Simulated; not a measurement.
# Li4Zn4P4, PBE: a self-consistent calculation at fixed positions

Program: an electronic-structure code (development build), plane waves with its own PAW datasets. The cell is strained, with displaced atoms. It was generated, and needn't be a real material.

## Input

Lengths are in Å, energies in eV and positions fractional. Keys for the starting density, mixing and convergence are left out.

```yaml
crystal:
  lattice:
    - [-2.938463, 2.924122, 5.847882]
    - [2.938314, -2.952096, 5.861794]
    - [2.931665, 2.931385, -0.007031]
  atoms:
    - { symbol: Li, position: [0.353411, 0.38681, 0.440446] }
    - { symbol: Li, position: [0.383867, 0.853316, 0.986523] }
    - { symbol: Li, position: [0.900039, 0.362133, 0.093281] }
    - { symbol: Li, position: [0.886359, 0.88187, 0.526837] }
    - { symbol: Zn, position: [0.138065, 0.085734, 0.480707] }
    - { symbol: Zn, position: [0.122396, 0.622652, 0.031505] }
    - { symbol: Zn, position: [0.616839, 0.131469, 0.99153] }
    - { symbol: Zn, position: [0.654936, 0.587554, 0.488504] }
    - { symbol: P, position: [0.967534, 0.02307, 0.990251] }
    - { symbol: P, position: [0.005625, 0.488884, 0.534425] }
    - { symbol: P, position: [0.478093, 0.998345, 0.547494] }
    - { symbol: P, position: [0.490532, 0.508496, 0.981725] }
kpoints:
  mp_grid: { grid: [3, 3, 4], shift: [0.5, 0.0, 0.5] }
magnetization:
  spin_polarized: false
scf:
  occupations: { method: fermi_dirac }
  lower_state_search: "off"
hamiltonian:
  pseudopotentials: { kind: paw }
  xc: pbe
basis:
  ecutwfc: 420
```

## Result

- Free energy: -17123.3199 eV per cell, -1426.9433 eV per atom (its zero depends on the PAW datasets)
- Energy extrapolated to zero smearing: -17123.3198 eV per cell
- Valence electrons: 80
- k-points at the start of the run: 18
- Spin: not polarised

Electrons near each atom are the smooth valence density's integral over a sphere (radii in Å: Li 1.40, Zn 1.40, P 1.39). The spheres may overlap, only waves up to 11 Å⁻¹ are summed, and the values aren't ionic charges.

| Atom | Electrons |
|---|---|
| Li 1 | 2.93 |
| Li 2 | 3.00 |
| Li 3 | 3.06 |
| Li 4 | 2.89 |
| Zn 5 | 11.33 |
| Zn 6 | 11.22 |
| Zn 7 | 11.28 |
| Zn 8 | 11.24 |
| P 9 | 4.61 |
| P 10 | 4.61 |
| P 11 | 4.54 |
| P 12 | 4.58 |

Long-wave Fourier components of the smooth valence density, as the integral over the cell of the density times exp(-iG·r), in electrons:

| h k l | d, Å | Re | Im |
|---|---|---|---|
| 0 1 0 | 6.788 | -0.55 | -0.80 |
| 1 0 0 | 6.766 | 1.13 | -0.28 |
| 1 1 0 | 5.855 | 1.95 | -0.33 |
| 1 -1 0 | 4.155 | -1.45 | -5.38 |
| 0 0 1 | 4.146 | -0.11 | -2.68 |
| 0 1 -1 | 3.541 | 0.18 | -3.46 |
| 1 0 -1 | 3.538 | 0.08 | 2.55 |
| 1 2 0 | 3.538 | 2.06 | -0.69 |
| 0 1 1 | 3.535 | -0.41 | 2.57 |
| 1 0 1 | 3.532 | -3.48 | -2.79 |
| 2 1 0 | 3.528 | 1.47 | -0.14 |
| 0 2 0 | 3.394 | 16.5 | -26.5 |
| 1 1 -1 | 3.389 | 7.55 | 29.3 |
| 2 0 0 | 3.383 | 6.05 | -25.6 |

This state isn't known to be the ground state.
